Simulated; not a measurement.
# Sc2, PBE: a self-consistent calculation at fixed positions

Program: an electronic-structure code (development build), plane waves with its own PAW datasets. The cell matches entry 1538062 of the Crystallography Open Database, at 1.042 times its volume per atom.

## Input

Lengths are in Å, energies in eV and positions fractional. Keys for the starting density, mixing and convergence are left out.

```yaml
crystal:
  lattice:
    - [3.341435, 0.0, 0.0]
    - [-1.670718, 2.893768, 0.0]
    - [0.0, 0.0, 5.347715]
  atoms:
    - { symbol: Sc, position: [0.3333, 0.6667, 0.25] }
    - { symbol: Sc, position: [0.6666, 0.3333, 0.75] }
kpoints:
  mp_grid: { grid: [6, 6, 4], shift: [0.0, 0.0, 0.5] }
magnetization:
  spin_polarized: false
scf:
  occupations: { method: fermi_dirac }
  lower_state_search: "off"
hamiltonian:
  pseudopotentials: { kind: paw }
  xc: pbe
basis:
  ecutwfc: 420
```

## Result

- Free energy: -4271.6630 eV per cell, -2135.8315 eV per atom (its zero depends on the PAW datasets)
- Energy extrapolated to zero smearing: -4271.5967 eV per cell
- Valence electrons: 22
- k-points at the start of the run: 26
- Spin: not polarised

Electrons near each atom are the smooth valence density's integral over a sphere (radii in Å: Sc 1.40). The spheres may overlap, only waves up to 11 Å⁻¹ are summed, and the values aren't ionic charges.

| Atom | Electrons |
|---|---|
| Sc 1 | 9.43 |
| Sc 2 | 9.43 |

Long-wave Fourier components of the smooth valence density, as its integral over the cell times exp(-iG·r), in electrons:

| h k l | d, Å | Re | Im |
|---|---|---|---|
| 0 1 0 | 2.894 | -6.06 | 0.00 |
| 1 0 0 | 2.894 | -6.06 | 0.00 |
| 1 -1 0 | 2.894 | -6.06 | 0.00 |
| 0 0 2 | 2.674 | -11.3 | 0.00 |
| 0 1 1 | 2.545 | 9.32 | 0.00 |
| 0 1 -1 | 2.545 | -9.32 | 0.00 |
| 1 0 1 | 2.545 | -9.32 | 0.00 |
| 1 0 -1 | 2.545 | 9.32 | 0.00 |
| 1 -1 1 | 2.545 | 9.32 | 0.00 |
| 1 -1 -1 | 2.545 | -9.32 | 0.00 |
| 0 1 2 | 1.964 | 4.08 | 0.00 |
| 0 1 -2 | 1.964 | 4.08 | 0.00 |
| 1 0 2 | 1.964 | 4.08 | 0.00 |
| 1 0 -2 | 1.964 | 4.08 | 0.00 |

This state isn't known to be the ground state.
